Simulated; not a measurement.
# Br3Se4, r2SCAN: a self-consistent calculation at fixed positions

Program: an electronic-structure code (development build), plane waves with its own PAW datasets. The cell is a crystal's, with a point defect. It was generated, and needn't be a real material.

## Input

Lengths are in Å, energies in eV and positions fractional. Keys for the starting density, mixing and convergence are left out.

```yaml
crystal:
  lattice:
    - [-14.035244, 0.182497, 0.057824]
    - [0.03283, -3.372593, 2.656783]
    - [-0.05465, 3.373369, 2.65777]
  atoms:
    - { symbol: Br, position: [0.159829, 0.063613, 0.962455] }
    - { symbol: Br, position: [0.674083, 0.403056, 0.544285] }
    - { symbol: Br, position: [0.332434, 0.551725, 0.436293] }
    - { symbol: Se, position: [0.930472, 0.222516, 0.433884] }
    - { symbol: Se, position: [0.045678, 0.425738, 0.221248] }
    - { symbol: Se, position: [0.566483, 0.637508, 0.916989] }
    - { symbol: Se, position: [0.440888, 0.898892, 0.677233] }
kpoints:
  mp_grid: { grid: [2, 4, 4], shift: [0.5, 0.0, 0.0] }
magnetization:
  spin_polarized: false
scf:
  occupations: { method: fermi_dirac }
  lower_state_search: "off"
hamiltonian:
  pseudopotentials: { kind: paw }
  xc: r2scan
basis:
  ecutwfc: 500
```

## Result

- Free energy: -30290.3543 eV per cell, -4327.1935 eV per atom (its zero depends on the PAW datasets)
- Energy extrapolated to zero smearing: -30290.3098 eV per cell
- Valence electrons: 85
- k-points at the start of the run: 16
- Spin: not polarised

Electrons near each atom are the smooth valence density's integral over a sphere (radii in Å: Br 1.40, Se 1.40). The spheres may overlap, only waves up to 11 Å⁻¹ are summed, and the values aren't ionic charges.

| Atom | Electrons |
|---|---|
| Br 1 | 6.07 |
| Br 2 | 6.12 |
| Br 3 | 6.14 |
| Se 4 | 15.08 |
| Se 5 | 15.14 |
| Se 6 | 14.95 |
| Se 7 | 14.99 |

Long-wave Fourier components of the smooth valence density, as its integral over the cell times exp(-iG·r), in electrons:

| h k l | d, Å | Re | Im |
|---|---|---|---|
| 1 0 0 | 14.031 | -2.50 | -2.67 |
| 2 0 0 | 7.016 | 33.4 | -2.72 |
| 3 0 0 | 4.677 | 6.88 | 2.39 |
| 0 0 1 | 4.175 | -7.93 | 0.65 |
| 0 1 0 | 4.174 | -10.8 | -3.84 |
| 1 0 1 | 4.026 | -8.60 | -34.6 |
| 1 -1 0 | 4.011 | -9.54 | 26.9 |
| 1 1 0 | 3.990 | -0.87 | -38.3 |
| 1 0 -1 | 3.977 | -5.82 | 28.8 |
| 2 0 1 | 3.623 | -2.45 | -25.4 |
| 2 -1 0 | 3.602 | -7.61 | 15.4 |
| 2 1 0 | 3.572 | 0.45 | 16.1 |
| 2 0 -1 | 3.552 | 2.64 | -22.5 |
| 4 0 0 | 3.508 | -2.67 | 4.06 |

This state isn't known to be the ground state.
